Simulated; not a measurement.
# Ni2P4, HSE06: a self-consistent calculation at fixed positions

Program: an electronic-structure code (development build), plane waves with its own PAW datasets. The cell matches entry 1537575 of the Crystallography Open Database, at 0.975 times its volume per atom.

## Input

Lengths are in Å, energies in eV and positions fractional. Keys for the starting density, mixing and convergence are left out.

```yaml
crystal:
  lattice:
    - [3.155958, 2.783648, 0.0]
    - [3.155958, -2.783648, 0.0]
    - [-2.754527, 0.0, -4.856992]
  atoms:
    - { symbol: Ni, position: [0.0, 0.0, 0.0] }
    - { symbol: Ni, position: [0.5, 0.5, 0.5] }
    - { symbol: P, position: [0.3139, 0.5837, 0.8363] }
    - { symbol: P, position: [0.9163, 0.1861, 0.6637] }
    - { symbol: P, position: [0.6861, 0.4163, 0.1637] }
    - { symbol: P, position: [0.0837, 0.8139, 0.3363] }
kpoints:
  mp_grid: { grid: [3, 3, 3], shift: [0, 0, 0] }
magnetization:
  spin_polarized: false
scf:
  occupations: { method: fermi_dirac, width: 0.0175 }
hamiltonian:
  pseudopotentials: { kind: paw }
  xc: hse06
basis:
  ecutwfc: 420
```

## Result

The hybrid ran on the mesh above. Its free energy and density were then corrected to a 5×5×4 mesh, by adding the change that a PBE run showed between the two meshes.

- Free energy: -14702.8262 eV per cell, -2450.4710 eV per atom (its zero depends on the PAW datasets)
- Valence electrons: 56
- k-points at the start of the run: 10
- Spin: not polarised

Electrons near each atom are the smooth valence density's integral over a sphere (radii in Å: Ni 1.38, P 1.39). The spheres may overlap, only waves up to 11 Å⁻¹ are summed, and the values aren't ionic charges.

| Atom | Electrons |
|---|---|
| Ni 1 | 18.31 |
| Ni 2 | 18.31 |
| P 3 | 5.04 |
| P 4 | 5.04 |
| P 5 | 5.04 |
| P 6 | 5.04 |

Long-wave Fourier components of the smooth valence density, as its integral over the cell times exp(-iG·r), in electrons:

| h k l | d, Å | Re | Im |
|---|---|---|---|
| 0 1 0 | 3.909 | -2.54 | 0.00 |
| 1 0 0 | 3.909 | 2.54 | 0.00 |
| 1 0 -1 | 3.757 | 24.8 | 0.00 |
| 0 1 -1 | 3.757 | 24.8 | 0.00 |
| 1 -1 0 | 2.784 | 25.6 | 0.00 |
| 1 1 0 | 2.745 | 30.8 | 0.00 |
| 0 1 1 | 2.628 | 24.9 | 0.00 |
| 1 0 1 | 2.628 | 24.9 | 0.00 |
| 1 1 -2 | 2.546 | 25.8 | 0.00 |
| 1 0 -2 | 2.492 | -3.10 | 0.00 |
| 0 1 -2 | 2.492 | 3.10 | 0.00 |
| 0 0 2 | 2.429 | 22.4 | 0.00 |
| 1 -1 1 | 2.415 | -3.19 | 0.00 |
| 1 -1 -1 | 2.415 | 3.19 | 0.00 |

This state isn't known to be the ground state.
